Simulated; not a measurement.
# S4Cr2K2, PBE +U: a self-consistent calculation at fixed positions

Program: an electronic-structure code (development build), plane waves with its own PAW datasets. The cell is a known structure type with other elements put in, at an estimated volume. It was generated, and needn't be a real material.

## Input

Lengths are in Å, energies in eV and positions fractional. Keys for the starting density, mixing and convergence are left out.

```yaml
crystal:
  lattice:
    - [0.0, 3.634641, 0.0]
    - [3.147992, -1.81732, 0.0]
    - [-2.095646, 3.63464, -14.136584]
  atoms:
    - { symbol: S, position: [0.77273, 0.72715, 0.090845] }
    - { symbol: S, position: [0.77273, 0.72715, 0.590845] }
    - { symbol: S, position: [0.22727, 0.27285, 0.409155] }
    - { symbol: S, position: [0.22727, 0.27285, 0.909155] }
    - { symbol: Cr, position: [0.5, 0.0, 0.0], spin: 3.0 }
    - { symbol: Cr, position: [0.5, 0.0, 0.5], spin: -3.0 }
    - { symbol: K, position: [0.0, 0.5, 0.25] }
    - { symbol: K, position: [0.0, 0.5, 0.75] }
kpoints:
  mp_grid: { grid: [6, 6, 2], shift: [0.5, 0.5, 0.0] }
magnetization:
  spin_polarized: true
scf:
  occupations: { method: methfessel_paxton, width: 0.0138 }
hamiltonian:
  pseudopotentials: { kind: paw }
  xc: pbe
  hubbard:
    projectors: all-electron-ortho-atomic
    sites: [{ species: Cr, l: d, u_eff: 1.32 }]
    double_counting: amf
basis:
  ecutwfc: 420
```

## Result

- Free energy: -13447.4052 eV per cell, -1680.9256 eV per atom (its zero depends on the PAW datasets)
- Energy extrapolated to zero smearing: -13447.4052 eV per cell
- Valence electrons: 70
- k-points at the start of the run: 36
- Spin: collinear
- Total spin moment of the cell: about 0.0 μB

Electrons near each atom are the smooth valence density's integral over a sphere (radii in Å: S 1.32, Cr 1.40, K 1.40). The spheres may overlap, only waves up to 11 Å⁻¹ are summed, and the values aren't ionic charges. The spin moments are the program's own, from other spheres that don't overlap.

| Atom | Electrons | Spin moment, μB |
|---|---|---|
| S 1 | 5.41 | -0.01 |
| S 2 | 5.41 | 0.01 |
| S 3 | 5.41 | 0.01 |
| S 4 | 5.41 | -0.01 |
| Cr 5 | 13.24 | 2.65 |
| Cr 6 | 13.24 | -2.65 |
| K 7 | 7.90 | 0.00 |
| K 8 | 7.90 | 0.00 |

Long-wave Fourier components of the smooth valence density, as its integral over the cell times exp(-iG·r), in electrons:

| h k l | d, Å | Re | Im |
|---|---|---|---|
| 0 0 2 | 7.068 | 18.7 | 0.00 |
| 0 0 4 | 3.534 | 22.9 | 0.00 |
| 0 1 0 | 3.114 | 7.01 | 0.00 |
| 1 0 0 | 3.114 | -7.02 | 0.00 |
| 1 -1 2 | 3.114 | -7.02 | 0.00 |
| 1 0 2 | 3.018 | -18.5 | 0.00 |
| 1 -1 0 | 3.018 | -18.5 | 0.00 |
| 0 1 -2 | 3.018 | 18.5 | 0.00 |
| 0 1 2 | 2.707 | 33.9 | 0.00 |
| 1 0 -2 | 2.707 | -33.9 | 0.00 |
| 1 -1 4 | 2.707 | -33.9 | 0.00 |
| 1 0 4 | 2.528 | -3.25 | 0.00 |
| 1 -1 -2 | 2.528 | -3.25 | 0.00 |
| 0 1 -4 | 2.527 | 3.25 | 0.00 |

This state isn't known to be the ground state.
